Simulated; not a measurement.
# WSn3, r2SCAN: a self-consistent calculation at fixed positions

Program: an electronic-structure code (development build), plane waves with its own PAW datasets. The cell is a known structure type with other elements put in, then strained and with its atoms displaced. It was generated, and needn't be a real material.

## Input

Lengths are in Å, energies in eV and positions fractional. Keys for the starting density, mixing and convergence are left out.

```yaml
crystal:
  lattice:
    - [4.56404, 0.015817, 0.017204]
    - [0.015817, 4.440944, 0.028445]
    - [0.017204, 0.028445, 4.516084]
  atoms:
    - { symbol: W, position: [0.997855, 0.991811, 0.019747] }
    - { symbol: Sn, position: [0.993865, 0.497732, 0.511434] }
    - { symbol: Sn, position: [0.489483, 0.003215, 0.499608] }
    - { symbol: Sn, position: [0.495336, 0.488867, 0.004335] }
kpoints:
  mp_grid: { grid: [4, 4, 4], shift: [0.5, 0.0, 0.5] }
magnetization:
  spin_polarized: false
scf:
  occupations: { method: fermi_dirac }
  lower_state_search: "off"
hamiltonian:
  pseudopotentials: { kind: paw }
  xc: r2scan
basis:
  ecutwfc: 500
```

## Result

- Free energy: -28509.1227 eV per cell, -7127.2807 eV per atom (its zero depends on the PAW datasets)
- Energy extrapolated to zero smearing: -28509.0436 eV per cell
- Valence electrons: 56
- k-points at the start of the run: 32
- Spin: not polarised

Electrons near each atom are the smooth valence density's integral over a sphere (radii in Å: W 1.40, Sn 1.40). The spheres may overlap, only waves up to 11 Å⁻¹ are summed, and the values aren't ionic charges.

| Atom | Electrons |
|---|---|
| W 1 | 12.08 |
| Sn 2 | 12.22 |
| Sn 3 | 12.23 |
| Sn 4 | 12.22 |

Long-wave Fourier components of the smooth valence density, as its integral over the cell times exp(-iG·r), in electrons:

| h k l | d, Å | Re | Im |
|---|---|---|---|
| 1 0 0 | 4.564 | -0.31 | -0.47 |
| 0 0 1 | 4.516 | -0.40 | -0.85 |
| 0 1 0 | 4.441 | -0.33 | -0.57 |
| 1 0 1 | 3.222 | -0.85 | -0.03 |
| 1 0 -1 | 3.198 | -0.82 | 0.19 |
| 1 1 0 | 3.194 | -0.83 | 0.51 |
| 0 1 1 | 3.186 | -0.82 | -1.29 |
| 1 -1 0 | 3.172 | -0.78 | -1.60 |
| 0 1 -1 | 3.146 | -0.92 | 1.46 |
| 1 1 1 | 2.625 | 27.6 | 0.35 |
| 1 -1 -1 | 2.600 | 27.3 | 1.71 |
| 1 -1 1 | 2.591 | 27.1 | -1.17 |
| 1 1 -1 | 2.590 | 27.0 | 3.21 |
| 2 0 0 | 2.282 | 23.3 | 1.77 |

This state isn't known to be the ground state.
